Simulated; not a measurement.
# Cs2ScNiBr6, a composed functional: a self-consistent calculation at fixed positions

Program: an electronic-structure code (development build), plane waves with its own PAW datasets. The cell is a crystal's, with a point defect. It was generated, and needn't be a real material.

## Input

Lengths are in Å, energies in eV and positions fractional. Keys for the starting density, mixing and convergence are left out.

```yaml
crystal:
  lattice:
    - [7.465804, -0.028805, -0.011781]
    - [-3.757848, 6.384304, 0.004831]
    - [-0.009832, -0.001021, 6.246843]
  atoms:
    - { symbol: Cs, position: [0.318594, 0.665796, 0.759148] }
    - { symbol: Cs, position: [0.661256, 0.334296, 0.266467] }
    - { symbol: Sc, position: [0.995715, 0.009035, 0.00331] }
    - { symbol: Ni, position: [0.992237, 0.995611, 0.505286] }
    - { symbol: Br, position: [0.150535, 0.263564, 0.2456] }
    - { symbol: Br, position: [0.833617, 0.143274, 0.778663] }
    - { symbol: Br, position: [0.697723, 0.849727, 0.261793] }
    - { symbol: Br, position: [0.827472, 0.681768, 0.796861] }
    - { symbol: Br, position: [0.143981, 0.825308, 0.226197] }
    - { symbol: Br, position: [0.316957, 0.168194, 0.73547] }
kpoints:
  mp_grid: { grid: [3, 3, 3], shift: [0.5, 0.0, 0.5] }
magnetization:
  spin_polarized: false
scf:
  occupations: { method: fermi_dirac, width: 0.0166 }
  lower_state_search: "off"
hamiltonian:
  pseudopotentials: { kind: paw }
  xc: { exchange: rpbe, correlation: pbe }
basis:
  ecutwfc: 420
```

## Result

- Free energy: -36093.7903 eV per cell, -3609.3790 eV per atom (its zero depends on the PAW datasets)
- Energy extrapolated to zero smearing: -36093.7780 eV per cell
- Valence electrons: 89
- k-points at the start of the run: 14
- Spin: not polarised

Electrons near each atom are the smooth valence density's integral over a sphere (radii in Å: Cs 1.40, Sc 1.40, Ni 1.38, Br 1.40). The spheres may overlap, only waves up to 11 Å⁻¹ are summed, and the values aren't ionic charges.

| Atom | Electrons |
|---|---|
| Cs 1 | 6.70 |
| Cs 2 | 6.70 |
| Sc 3 | 10.21 |
| Ni 4 | 17.50 |
| Br 5 | 6.39 |
| Br 6 | 6.26 |
| Br 7 | 6.24 |
| Br 8 | 6.22 |
| Br 9 | 6.20 |
| Br 10 | 6.18 |

Long-wave Fourier components of the smooth valence density, as its integral over the cell times exp(-iG·r), in electrons:

| h k l | d, Å | Re | Im |
|---|---|---|---|
| 1 -1 0 | 6.463 | 29.3 | -0.02 |
| 1 0 0 | 6.419 | 28.1 | 1.75 |
| 0 1 0 | 6.370 | 28.9 | -0.23 |
| 0 0 1 | 6.247 | -4.86 | 0.11 |
| 1 -1 -1 | 4.497 | -4.36 | 0.96 |
| 1 -1 1 | 4.486 | -10.7 | -0.39 |
| 1 0 -1 | 4.483 | -7.72 | 0.79 |
| 1 0 1 | 4.471 | -3.04 | -0.62 |
| 0 1 -1 | 4.461 | -5.47 | 1.88 |
| 0 1 1 | 4.459 | -9.57 | 0.15 |
| 2 -1 0 | 3.733 | 22.9 | 2.67 |
| 1 -2 0 | 3.704 | 23.9 | 4.91 |
| 1 1 0 | 3.679 | 23.2 | 1.75 |
| 2 -2 0 | 3.232 | 10.6 | 1.68 |

This state isn't known to be the ground state.
